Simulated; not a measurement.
# P2Cs2Ti2, PBE: a self-consistent calculation at fixed positions

Program: an electronic-structure code (development build), plane waves with its own PAW datasets. The cell is a known structure type with other elements put in, then strained and with its atoms displaced. It was generated, and needn't be a real material.

## Input

Lengths are in Å, energies in eV and positions fractional. Keys for the starting density, mixing and convergence are left out.

```yaml
crystal:
  lattice:
    - [4.385059, -0.06474, 0.036531]
    - [-0.06474, 4.427515, 0.030547]
    - [0.074573, 0.062357, 8.951469]
  atoms:
    - { symbol: P, position: [0.994236, 0.495434, 0.143912] }
    - { symbol: P, position: [0.514701, 0.02317, 0.857006] }
    - { symbol: Cs, position: [0.996665, 0.490239, 0.64897] }
    - { symbol: Cs, position: [0.502665, 0.0141, 0.339615] }
    - { symbol: Ti, position: [0.001296, 0.008776, 0.999353] }
    - { symbol: Ti, position: [0.487783, 0.491527, 0.999029] }
kpoints:
  mp_grid: { grid: [4, 4, 2], shift: [0.5, 0.0, 0.5] }
magnetization:
  spin_polarized: false
scf:
  occupations: { method: fermi_dirac }
  lower_state_search: "off"
hamiltonian:
  pseudopotentials: { kind: paw }
  xc: pbe
basis:
  ecutwfc: 420
```

## Result

- Free energy: -17855.6385 eV per cell, -2975.9398 eV per atom (its zero depends on the PAW datasets)
- Energy extrapolated to zero smearing: -17855.5391 eV per cell
- Valence electrons: 52
- k-points at the start of the run: 16
- Spin: not polarised

Electrons near each atom are the smooth valence density's integral over a sphere (radii in Å: P 1.39, Cs 1.40, Ti 1.40). The spheres may overlap, only waves up to 11 Å⁻¹ are summed, and the values aren't ionic charges.

| Atom | Electrons |
|---|---|
| P 1 | 4.61 |
| P 2 | 4.63 |
| Cs 3 | 6.70 |
| Cs 4 | 6.71 |
| Ti 5 | 10.88 |
| Ti 6 | 10.89 |

Long-wave Fourier components of the smooth valence density, as its integral over the cell times exp(-iG·r), in electrons:

| h k l | d, Å | Re | Im |
|---|---|---|---|
| 0 0 1 | 8.950 | 19.5 | -0.22 |
| 0 0 2 | 4.475 | 13.2 | -0.07 |
| 0 1 0 | 4.426 | -0.05 | -2.38 |
| 1 0 0 | 4.383 | 0.04 | -0.18 |
| 0 1 1 | 3.990 | 0.42 | -3.94 |
| 1 0 1 | 3.963 | -0.39 | 2.37 |
| 0 1 -1 | 3.945 | 0.12 | 2.10 |
| 1 0 -1 | 3.910 | -0.12 | -3.56 |
| 0 1 2 | 3.169 | -0.09 | 9.44 |
| 1 -1 0 | 3.161 | 4.30 | 0.30 |
| 1 0 2 | 3.158 | 0.34 | -10.8 |
| 0 1 -2 | 3.125 | -0.70 | -10.4 |
| 1 0 -2 | 3.105 | 0.51 | 8.99 |
| 1 1 0 | 3.069 | 4.57 | 0.92 |

This state isn't known to be the ground state.
